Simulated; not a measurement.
# Sn4Gd4Ti4, PBE: a self-consistent calculation at fixed positions

Program: an electronic-structure code (development build), plane waves with its own PAW datasets. The cell is a known structure type with other elements put in, at an estimated volume. It was generated, and needn't be a real material.

## Input

Lengths are in Å, energies in eV and positions fractional. Keys for the starting density, mixing and convergence are left out.

```yaml
crystal:
  lattice:
    - [4.20981981, 0.0, 7.92368807]
    - [0.0, 4.20981981, 0.0]
    - [4.20981981, 0.0, -7.92368807]
  atoms:
    - { symbol: Sn, position: [0.2515, 0.25, 0.9985] }
    - { symbol: Sn, position: [0.7515, 0.25, 0.4985] }
    - { symbol: Sn, position: [0.2485, 0.75, 0.5015] }
    - { symbol: Sn, position: [0.7485, 0.75, 0.0015] }
    - { symbol: Gd, position: [0.454, 0.25, 0.796], spin: 7.0 }
    - { symbol: Gd, position: [0.954, 0.25, 0.296], spin: 7.0 }
    - { symbol: Gd, position: [0.046, 0.75, 0.704], spin: 7.0 }
    - { symbol: Gd, position: [0.546, 0.75, 0.204], spin: 7.0 }
    - { symbol: Ti, position: [0.375, 0.25, 0.375], spin: 1.0 }
    - { symbol: Ti, position: [0.875, 0.25, 0.875], spin: 1.0 }
    - { symbol: Ti, position: [0.125, 0.75, 0.125], spin: 1.0 }
    - { symbol: Ti, position: [0.625, 0.75, 0.625], spin: 1.0 }
kpoints:
  mp_grid: { grid: [3, 4, 3], shift: [0.5, 0.0, 0.5] }
magnetization:
  spin_polarized: true
scf:
  occupations: { method: gaussian, width: 0.0159 }
hamiltonian:
  pseudopotentials: { kind: paw }
  xc: pbe
basis:
  ecutwfc: 420
```

## Result

- Free energy: -71430.3212 eV per cell, -5952.5268 eV per atom (its zero depends on the PAW datasets)
- Energy extrapolated to zero smearing: -71430.3209 eV per cell
- Valence electrons: 176
- k-points at the start of the run: 19 (the crystal's symmetry wasn't imposed)
- Spin: collinear
- Total spin moment of the cell: about 27.1 μB

Electrons near each atom are the smooth valence density's integral over a sphere (radii in Å: Sn 1.40, Gd 1.40, Ti 1.40). The spheres may overlap, only waves up to 11 Å⁻¹ are summed, and the values aren't ionic charges. The spin moments are the program's own, from other spheres that don't overlap.

| Atom | Electrons | Spin moment, μB |
|---|---|---|
| Sn 1 | 12.56 | -0.03 |
| Sn 2 | 12.56 | -0.03 |
| Sn 3 | 12.56 | -0.03 |
| Sn 4 | 12.56 | -0.03 |
| Gd 5 | 15.76 | 7.13 |
| Gd 6 | 15.76 | 7.13 |
| Gd 7 | 15.76 | 7.13 |
| Gd 8 | 15.76 | 7.13 |
| Ti 9 | 10.78 | -0.55 |
| Ti 10 | 10.78 | -0.55 |
| Ti 11 | 10.78 | -0.55 |
| Ti 12 | 10.78 | -0.55 |

Long-wave Fourier components of the smooth valence density, as its integral over the cell times exp(-iG·r), in electrons:

| h k l | d, Å | Re | Im |
|---|---|---|---|
| 1 0 -1 | 7.924 | 7.51 | 0.00 |
| 2 0 -2 | 3.962 | -25.7 | 0.00 |
| 2 0 0 | 3.718 | 2.40 | 0.00 |
| 0 0 2 | 3.718 | -2.40 | 0.00 |
| 1 1 -1 | 3.718 | 2.40 | 0.00 |
| 1 -1 -1 | 3.718 | -2.40 | 0.00 |
| 1 1 1 | 2.977 | -45.1 | 0.00 |
| 1 -1 1 | 2.977 | 45.1 | 0.00 |
| 3 0 -1 | 2.885 | -35.2 | 0.00 |
| 1 0 -3 | 2.885 | 35.2 | 0.00 |
| 2 1 -2 | 2.885 | -35.2 | 0.00 |
| 2 -1 -2 | 2.885 | 35.2 | 0.00 |
| 0 1 2 | 2.787 | 49.0 | 0.00 |
| 0 1 -2 | 2.787 | -49.0 | 0.00 |

This state isn't known to be the ground state.
